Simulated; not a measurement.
# Cu6S4Nd2, r2SCAN: a self-consistent calculation at fixed positions

Program: an electronic-structure code (development build), plane waves with its own PAW datasets. The cell is a known structure type with other elements put in, at an estimated volume. It was generated, and needn't be a real material.

## Input

Lengths are in Å, energies in eV and positions fractional. Keys for the starting density, mixing and convergence are left out.

```yaml
crystal:
  lattice:
    - [0.0, 3.827821, 0.0]
    - [7.165281, -1.91391, 0.0]
    - [3.164849, 0.0, -7.27867]
  atoms:
    - { symbol: Cu, position: [0.0606, 0.1212, 0.5979] }
    - { symbol: Cu, position: [0.9394, 0.8788, 0.4021] }
    - { symbol: S, position: [0.1953, 0.3906, 0.3153] }
    - { symbol: S, position: [0.8047, 0.6094, 0.6847] }
    - { symbol: Cu, position: [0.6884, 0.3768, 0.5735] }
    - { symbol: Cu, position: [0.3116, 0.6232, 0.4265] }
    - { symbol: Nd, position: [0.1346, 0.2692, 0.9567] }
    - { symbol: Nd, position: [0.8654, 0.7308, 0.0433] }
    - { symbol: Cu, position: [0.5964, 0.1928, 0.3564] }
    - { symbol: Cu, position: [0.4036, 0.8072, 0.6436] }
    - { symbol: S, position: [0.5204, 0.0408, 0.7605] }
    - { symbol: S, position: [0.4796, 0.9592, 0.2395] }
kpoints:
  mp_grid: { grid: [5, 3, 3], shift: [0.0, 0.5, 0.5] }
magnetization:
  spin_polarized: false
scf:
  occupations: { method: fermi_dirac }
  lower_state_search: standard
hamiltonian:
  pseudopotentials: { kind: paw }
  xc: r2scan
basis:
  ecutwfc: 500
```

## Result

- Free energy: -58101.7601 eV per cell, -4841.8133 eV per atom (its zero depends on the PAW datasets)
- Energy extrapolated to zero smearing: -58101.3949 eV per cell
- Valence electrons: 166
- k-points at the start of the run: 23
- Spin: not polarised

Electrons near each atom are the smooth valence density's integral over a sphere (radii in Å: Cu 1.40, S 1.32, Nd 1.40). The spheres may overlap, only waves up to 11 Å⁻¹ are summed, and the values aren't ionic charges.

| Atom | Electrons |
|---|---|
| Cu 1 | 18.99 |
| Cu 2 | 18.99 |
| S 3 | 5.56 |
| S 4 | 5.56 |
| Cu 5 | 18.96 |
| Cu 6 | 18.96 |
| Nd 7 | 11.50 |
| Nd 8 | 11.50 |
| Cu 9 | 18.90 |
| Cu 10 | 18.90 |
| S 11 | 5.63 |
| S 12 | 5.63 |

Long-wave Fourier components of the smooth valence density, as its integral over the cell times exp(-iG·r), in electrons:

| h k l | d, Å | Re | Im |
|---|---|---|---|
| 0 0 1 | 7.279 | -64.4 | 0.00 |
| 0 1 0 | 6.571 | 12.0 | 0.00 |
| 0 1 1 | 6.279 | -3.02 | 0.00 |
| 0 1 -1 | 4.127 | -6.15 | 0.00 |
| 0 1 2 | 3.913 | -10.7 | 0.00 |
| 1 0 0 | 3.675 | -2.32 | 0.00 |
| 1 -1 0 | 3.675 | -2.32 | 0.00 |
| 0 0 2 | 3.639 | 24.6 | 0.00 |
| 0 2 1 | 3.577 | -6.00 | 0.00 |
| 1 0 1 | 3.438 | 15.6 | 0.00 |
| 1 -1 -1 | 3.438 | 15.6 | 0.00 |
| 0 2 0 | 3.285 | -28.3 | 0.00 |
| 1 0 -1 | 3.143 | 5.71 | 0.00 |
| 1 -1 1 | 3.143 | 5.71 | 0.00 |

This state isn't known to be the ground state.
